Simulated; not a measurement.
# BaCo2As2O8Cu, r2SCAN: a self-consistent calculation at fixed positions

Program: an electronic-structure code (development build), plane waves with its own PAW datasets. The cell is a crystal's, with a point defect. It was generated, and needn't be a real material.

## Input

Lengths are in Å, energies in eV and positions fractional. Keys for the starting density, mixing and convergence are left out.

```yaml
crystal:
  lattice:
    - [5.245575, 0.054493, -0.024069]
    - [-2.575595, 4.536717, -0.050009]
    - [-0.069102, -3.154678, 7.687527]
  atoms:
    - { symbol: Ba, position: [0.016013, 0.02193, 0.998704] }
    - { symbol: Co, position: [0.163806, 0.308697, 0.504782] }
    - { symbol: Co, position: [0.802895, 0.636532, 0.491975] }
    - { symbol: As, position: [0.428391, 0.818462, 0.260408] }
    - { symbol: As, position: [0.577398, 0.19998, 0.727165] }
    - { symbol: O, position: [0.320251, 0.680181, 0.061422] }
    - { symbol: O, position: [0.633784, 0.298437, 0.965944] }
    - { symbol: O, position: [0.139239, 0.558698, 0.354718] }
    - { symbol: O, position: [0.788845, 0.908102, 0.342729] }
    - { symbol: O, position: [0.421011, 0.173395, 0.342693] }
    - { symbol: O, position: [0.860575, 0.424739, 0.648339] }
    - { symbol: O, position: [0.226828, 0.112399, 0.669149] }
    - { symbol: O, position: [0.589693, 0.798032, 0.64859] }
    - { symbol: Cu, position: [0.145942, 0.469461, 0.76957] }
kpoints:
  mp_grid: { grid: [4, 4, 3], shift: [0.5, 0.5, 0.0] }
magnetization:
  spin_polarized: false
scf:
  occupations: { method: fermi_dirac }
  lower_state_search: "off"
hamiltonian:
  pseudopotentials: { kind: paw }
  xc: r2scan
basis:
  ecutwfc: 500
```

## Result

- Free energy: -37128.6734 eV per cell, -2652.0481 eV per atom (its zero depends on the PAW datasets)
- Energy extrapolated to zero smearing: -37128.5363 eV per cell
- Valence electrons: 141
- k-points at the start of the run: 24
- Spin: not polarised

Electrons near each atom are the smooth valence density's integral over a sphere (radii in Å: Ba 1.40, Co 1.39, As 1.40, O 0.95, Cu 1.40). The spheres may overlap, only waves up to 11 Å⁻¹ are summed, and the values aren't ionic charges.

| Atom | Electrons |
|---|---|
| Ba 1 | 7.29 |
| Co 2 | 16.80 |
| Co 3 | 16.43 |
| As 4 | 16.52 |
| As 5 | 15.85 |
| O 6 | 5.98 |
| O 7 | 5.60 |
| O 8 | 5.64 |
| O 9 | 5.72 |
| O 10 | 5.74 |
| O 11 | 5.98 |
| O 12 | 5.84 |
| O 13 | 5.61 |
| Cu 14 | 19.67 |

Long-wave Fourier components of the smooth valence density, as its integral over the cell times exp(-iG·r), in electrons:

| h k l | d, Å | Re | Im |
|---|---|---|---|
| 0 0 1 | 7.644 | -33.1 | 16.6 |
| 0 1 -1 | 4.498 | -16.9 | 19.0 |
| 1 0 0 | 4.480 | 0.58 | -12.7 |
| 1 -1 0 | 4.417 | -9.57 | 13.2 |
| 1 0 -1 | 4.292 | -7.46 | -15.0 |
| 1 -1 1 | 4.203 | -11.1 | -2.72 |
| 0 1 0 | 4.198 | -17.7 | -7.85 |
| 0 0 2 | 3.822 | -7.34 | 1.64 |
| 0 1 -2 | 3.619 | -6.81 | 2.69 |
| 1 0 1 | 3.544 | -9.64 | 5.17 |
| 1 -1 -1 | 3.533 | -17.3 | 6.73 |
| 1 0 -2 | 3.280 | 18.2 | 8.62 |
| 1 -1 2 | 3.224 | 32.9 | -13.7 |
| 0 1 1 | 3.190 | 36.1 | -13.9 |

This state isn't known to be the ground state.
